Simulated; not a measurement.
# Te2La2S2, r2SCAN: a self-consistent calculation at fixed positions

Program: an electronic-structure code (development build), plane waves with its own PAW datasets. The cell is a known structure type with other elements put in, at an estimated volume. It was generated, and needn't be a real material.

## Input

Lengths are in Å, energies in eV and positions fractional. Keys for the starting density, mixing and convergence are left out.

```yaml
crystal:
  lattice:
    - [4.467917, 0.0, 0.0]
    - [0.0, 4.467917, 0.0]
    - [0.0, 0.0, 7.708312]
  atoms:
    - { symbol: Te, position: [0.75, 0.25, 0.0] }
    - { symbol: Te, position: [0.25, 0.75, 0.0] }
    - { symbol: La, position: [0.25, 0.25, 0.2305] }
    - { symbol: La, position: [0.75, 0.75, 0.7695] }
    - { symbol: S, position: [0.25, 0.25, 0.648] }
    - { symbol: S, position: [0.75, 0.75, 0.352] }
kpoints:
  mp_grid: { grid: [4, 4, 3], shift: [0.0, 0.0, 0.5] }
magnetization:
  spin_polarized: false
scf:
  occupations: { method: cold, width: 0.0445 }
  lower_state_search: "off"
hamiltonian:
  pseudopotentials: { kind: paw }
  xc: r2scan
basis:
  ecutwfc: 500
```

## Result

- Free energy: -28336.0345 eV per cell, -4722.6724 eV per atom (its zero depends on the PAW datasets)
- Energy extrapolated to zero smearing: -28336.0351 eV per cell
- Valence electrons: 66
- k-points at the start of the run: 12
- Spin: not polarised

Electrons near each atom are the smooth valence density's integral over a sphere (radii in Å: Te 1.40, La 1.40, S 1.32). The spheres may overlap, only waves up to 11 Å⁻¹ are summed, and the values aren't ionic charges.

| Atom | Electrons |
|---|---|
| Te 1 | 14.51 |
| Te 2 | 14.51 |
| La 3 | 8.37 |
| La 4 | 8.37 |
| S 5 | 5.18 |
| S 6 | 5.18 |

Long-wave Fourier components of the smooth valence density, as its integral over the cell times exp(-iG·r), in electrons:

| h k l | d, Å | Re | Im |
|---|---|---|---|
| 0 0 1 | 7.708 | 24.9 | 0.00 |
| 0 1 1 | 3.865 | -5.28 | 0.00 |
| 0 1 -1 | 3.865 | 5.28 | 0.00 |
| 1 0 1 | 3.865 | -5.28 | 0.00 |
| 1 0 -1 | 3.865 | 5.28 | 0.00 |
| 0 0 2 | 3.854 | 9.55 | 0.00 |
| 1 1 0 | 3.159 | 5.31 | 0.00 |
| 1 -1 0 | 3.159 | -5.31 | 0.00 |
| 1 1 1 | 2.923 | 20.5 | 0.00 |
| 1 1 -1 | 2.923 | 20.5 | 0.00 |
| 1 -1 1 | 2.923 | -20.5 | 0.00 |
| 1 -1 -1 | 2.923 | -20.5 | 0.00 |
| 0 1 2 | 2.918 | -6.84 | 0.00 |
| 0 1 -2 | 2.918 | 6.84 | 0.00 |

This state isn't known to be the ground state.
